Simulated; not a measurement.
# P4Sr2Fe4, PBE: a self-consistent calculation at fixed positions

Program: an electronic-structure code (development build), plane waves with its own PAW datasets. The cell is a known structure type with other elements put in, at an estimated volume. It was generated, and needn't be a real material.

## Input

Lengths are in Å, energies in eV and positions fractional. Keys for the starting density, mixing and convergence are left out.

```yaml
crystal:
  lattice:
    - [2.00002375, 6.00007023, -5.52200906]
    - [4.00004649, 0.0, 0.0]
    - [-2.00002375, 2.00002274, 5.52200906]
  symmetry: { detect: false, time_reversal: true }
  atoms:
    - { symbol: P, position: [0.3125, 0.375, 0.0625] }
    - { symbol: P, position: [0.8125, 0.375, 0.5625] }
    - { symbol: P, position: [0.1875, 0.625, 0.4375] }
    - { symbol: P, position: [0.6875, 0.625, 0.9375] }
    - { symbol: Sr, position: [0.0, 0.0, 0.0] }
    - { symbol: Sr, position: [0.5, 0.0, 0.5] }
    - { symbol: Fe, position: [0.125, 0.25, 0.625], spin: 4.0 }
    - { symbol: Fe, position: [0.625, 0.25, 0.125], spin: 4.0 }
    - { symbol: Fe, position: [0.375, 0.75, 0.875], spin: 4.0 }
    - { symbol: Fe, position: [0.875, 0.75, 0.375], spin: 4.0 }
kpoints:
  mp_grid: { grid: [3, 5, 4], shift: [0.5, 0.5, 0.5] }
magnetization:
  spin_polarized: true
scf:
  occupations: { method: fermi_dirac, width: 0.1285 }
  lower_state_search: standard
hamiltonian:
  pseudopotentials: { kind: paw }
  xc: pbe
basis:
  ecutwfc: 420
```

## Result

- Free energy: -28039.1335 eV per cell, -2803.9133 eV per atom (its zero depends on the PAW datasets)
- Energy extrapolated to zero smearing: -28038.8891 eV per cell
- Valence electrons: 104
- k-points at the start of the run: 30
- Spin: collinear
- Total spin moment of the cell: about 0.0 μB

Electrons near each atom are the smooth valence density's integral over a sphere (radii in Å: P 1.39, Sr 1.40, Fe 1.40). The spheres may overlap, only waves up to 11 Å⁻¹ are summed, and the values aren't ionic charges. The spin moments are the program's own, from other spheres that don't overlap.

| Atom | Electrons | Spin moment, μB |
|---|---|---|
| P 1 | 4.66 | 0.00 |
| P 2 | 4.66 | 0.00 |
| P 3 | 4.66 | 0.00 |
| P 4 | 4.66 | 0.00 |
| Sr 5 | 8.11 | 0.00 |
| Sr 6 | 8.11 | 0.00 |
| Fe 7 | 15.62 | 2.16 |
| Fe 8 | 15.62 | -2.16 |
| Fe 9 | 15.62 | 2.16 |
| Fe 10 | 15.62 | -2.16 |

Long-wave Fourier components of the smooth valence density, as its integral over the cell times exp(-iG·r), in electrons:

| h k l | d, Å | Re | Im |
|---|---|---|---|
| 1 0 -1 | 5.522 | -42.1 | 0.00 |
| 1 1 -1 | 3.761 | 4.28 | 0.00 |
| 2 0 0 | 3.761 | 4.26 | 0.00 |
| 0 1 0 | 3.761 | 4.28 | 0.00 |
| 1 0 1 | 3.761 | 4.31 | 0.00 |
| 1 -1 1 | 2.829 | -29.3 | 0.00 |
| 2 1 0 | 2.829 | -29.3 | 0.00 |
| 2 0 -2 | 2.761 | 45.7 | 0.00 |
| 2 1 -2 | 2.709 | 12.0 | 0.00 |
| 3 0 -1 | 2.709 | 12.0 | 0.00 |
| 1 -1 -1 | 2.709 | 12.0 | 0.00 |
| 0 0 2 | 2.709 | 11.9 | 0.00 |
| 3 1 -1 | 2.517 | 48.0 | 0.00 |
| 0 1 -2 | 2.517 | 48.0 | 0.00 |

This state isn't known to be the ground state.
